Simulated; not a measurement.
# Sb4Rh7, a composed functional: a self-consistent calculation at fixed positions

Program: an electronic-structure code (development build), plane waves with its own PAW datasets. The cell is a crystal's, with a point defect. It was generated, and needn't be a real material.

## Input

Lengths are in Å, energies in eV and positions fractional. Keys for the starting density, mixing and convergence are left out.

```yaml
crystal:
  lattice:
    - [5.783198, 0.031513, 0.055456]
    - [0.02297, 4.137941, 0.008637]
    - [0.076851, 0.016421, 8.046294]
  atoms:
    - { symbol: Sb, position: [0.286382, 0.263041, 0.121821] }
    - { symbol: Sb, position: [0.248691, 0.723498, 0.611115] }
    - { symbol: Sb, position: [0.774455, 0.294174, 0.385962] }
    - { symbol: Sb, position: [0.71399, 0.731533, 0.868491] }
    - { symbol: Rh, position: [0.529907, 0.701958, 0.19658] }
    - { symbol: Rh, position: [0.488039, 0.257515, 0.802408] }
    - { symbol: Rh, position: [0.071117, 0.8256, 0.307041] }
    - { symbol: Rh, position: [0.850044, 0.255406, 0.064356] }
    - { symbol: Rh, position: [0.74292, 0.75001, 0.582317] }
    - { symbol: Rh, position: [0.305764, 0.257505, 0.423946] }
    - { symbol: Rh, position: [0.17696, 0.691497, 0.952568] }
kpoints:
  mp_grid: { grid: [3, 4, 3], shift: [0.0, 0.0, 0.0] }
magnetization:
  spin_polarized: false
scf:
  occupations: { method: tetrahedron }
  lower_state_search: "off"
hamiltonian:
  pseudopotentials: { kind: paw }
  xc: { exchange: r2scan, correlation: pbe }
basis:
  ecutwfc: 500
```

## Result

- Free energy: -70899.4295 eV per cell, -6445.4027 eV per atom (its zero depends on the PAW datasets)
- Valence electrons: 179
- k-points at the start of the run: 19
- Spin: not polarised

Electrons near each atom are the smooth valence density's integral over a sphere (radii in Å: Sb 1.40, Rh 1.40). The spheres may overlap, only waves up to 11 Å⁻¹ are summed, and the values aren't ionic charges.

| Atom | Electrons |
|---|---|
| Sb 1 | 13.72 |
| Sb 2 | 13.23 |
| Sb 3 | 13.32 |
| Sb 4 | 13.54 |
| Rh 5 | 16.46 |
| Rh 6 | 16.39 |
| Rh 7 | 16.48 |
| Rh 8 | 16.39 |
| Rh 9 | 16.55 |
| Rh 10 | 16.66 |
| Rh 11 | 16.48 |

Long-wave Fourier components of the smooth valence density, as its integral over the cell times exp(-iG·r), in electrons:

| h k l | d, Å | Re | Im |
|---|---|---|---|
| 0 0 1 | 8.045 | 5.02 | -15.4 |
| 1 0 0 | 5.782 | -10.1 | -5.32 |
| 1 0 1 | 4.738 | -8.51 | -12.4 |
| 1 0 -1 | 4.653 | 7.92 | 13.0 |
| 0 1 0 | 4.138 | -11.4 | 10.5 |
| 0 0 2 | 4.023 | 6.54 | 5.75 |
| 0 1 1 | 3.686 | -19.9 | -7.68 |
| 0 1 -1 | 3.674 | 8.75 | -2.08 |
| 1 1 0 | 3.382 | 5.08 | 9.95 |
| 1 -1 0 | 3.348 | 8.91 | -10.4 |
| 1 0 2 | 3.332 | 16.4 | 2.12 |
| 1 0 -2 | 3.273 | 17.2 | -4.61 |
| 1 1 1 | 3.134 | -10.9 | -14.5 |
| 1 1 -1 | 3.102 | 22.7 | 9.12 |

This state isn't known to be the ground state.
